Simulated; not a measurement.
# Sb2Eu2Ag2, PBE +U: a self-consistent calculation at fixed positions

Program: an electronic-structure code (development build), plane waves with its own PAW datasets. The cell matches entry 7209336 of the Crystallography Open Database, at 0.966 times its volume per atom.

## Input

Lengths are in Å, energies in eV and positions fractional. Keys for the starting density, mixing and convergence are left out.

```yaml
crystal:
  lattice:
    - [4.69987933, 0.0, 0.0]
    - [-2.34993966, 4.07021411, 0.0]
    - [0.0, 0.0, 8.18698223]
  atoms:
    - { symbol: Sb, position: [0.3333, 0.6667, 0.25] }
    - { symbol: Sb, position: [0.6666, 0.3333, 0.75] }
    - { symbol: Eu, position: [0.0, 0.0, 0.0] }
    - { symbol: Eu, position: [0.0, 0.0, 0.5] }
    - { symbol: Ag, position: [0.3333, 0.6667, 0.75] }
    - { symbol: Ag, position: [0.6666, 0.3333, 0.25] }
kpoints:
  mp_grid: { grid: [5, 5, 3], shift: [0.0, 0.0, 0.5] }
magnetization:
  spin_polarized: true
scf:
  occupations: { method: methfessel_paxton, width: 0.0261 }
hamiltonian:
  pseudopotentials: { kind: paw }
  xc: pbe
  hubbard:
    projectors: all-electron-ortho-atomic
    sites: [{ species: Eu, l: f, u_eff: 5.44 }]
basis:
  ecutwfc: 420
```

## Result

- Free energy: -45686.9009 eV per cell, -7614.4835 eV per atom (its zero depends on the PAW datasets)
- Energy extrapolated to zero smearing: -45686.9008 eV per cell
- Valence electrons: 102
- k-points at the start of the run: 18
- Spin: collinear
- Total spin moment of the cell: about 14.1 μB

Electrons near each atom are the smooth valence density's integral over a sphere (radii in Å: Sb 1.40, Eu 1.40, Ag 1.40). The spheres may overlap, only waves up to 11 Å⁻¹ are summed, and the values aren't ionic charges. The spin moments are the program's own, from other spheres that don't overlap.

| Atom | Electrons | Spin moment, μB |
|---|---|---|
| Sb 1 | 13.27 | -0.04 |
| Sb 2 | 13.27 | -0.04 |
| Eu 3 | 14.85 | 6.96 |
| Eu 4 | 14.85 | 6.96 |
| Ag 5 | 18.17 | 0.00 |
| Ag 6 | 18.17 | 0.00 |

Long-wave Fourier components of the smooth valence density, as its integral over the cell times exp(-iG·r), in electrons:

| h k l | d, Å | Re | Im |
|---|---|---|---|
| 0 0 2 | 4.093 | -27.8 | 0.00 |
| 1 0 0 | 4.070 | -1.86 | -0.01 |
| 1 -1 0 | 4.070 | -1.86 | -0.01 |
| 0 1 0 | 4.070 | -1.84 | 0.00 |
| 1 0 1 | 3.645 | 6.80 | 0.00 |
| 1 0 -1 | 3.645 | -6.80 | 0.00 |
| 1 -1 1 | 3.645 | -6.80 | 0.00 |
| 1 -1 -1 | 3.645 | 6.80 | 0.00 |
| 0 1 1 | 3.645 | -6.81 | 0.00 |
| 0 1 -1 | 3.645 | 6.81 | 0.00 |
| 1 0 2 | 2.886 | 39.8 | 0.01 |
| 1 0 -2 | 2.886 | 39.8 | 0.01 |
| 1 -1 2 | 2.886 | 39.8 | 0.01 |
| 1 -1 -2 | 2.886 | 39.8 | 0.01 |

This state isn't known to be the ground state.
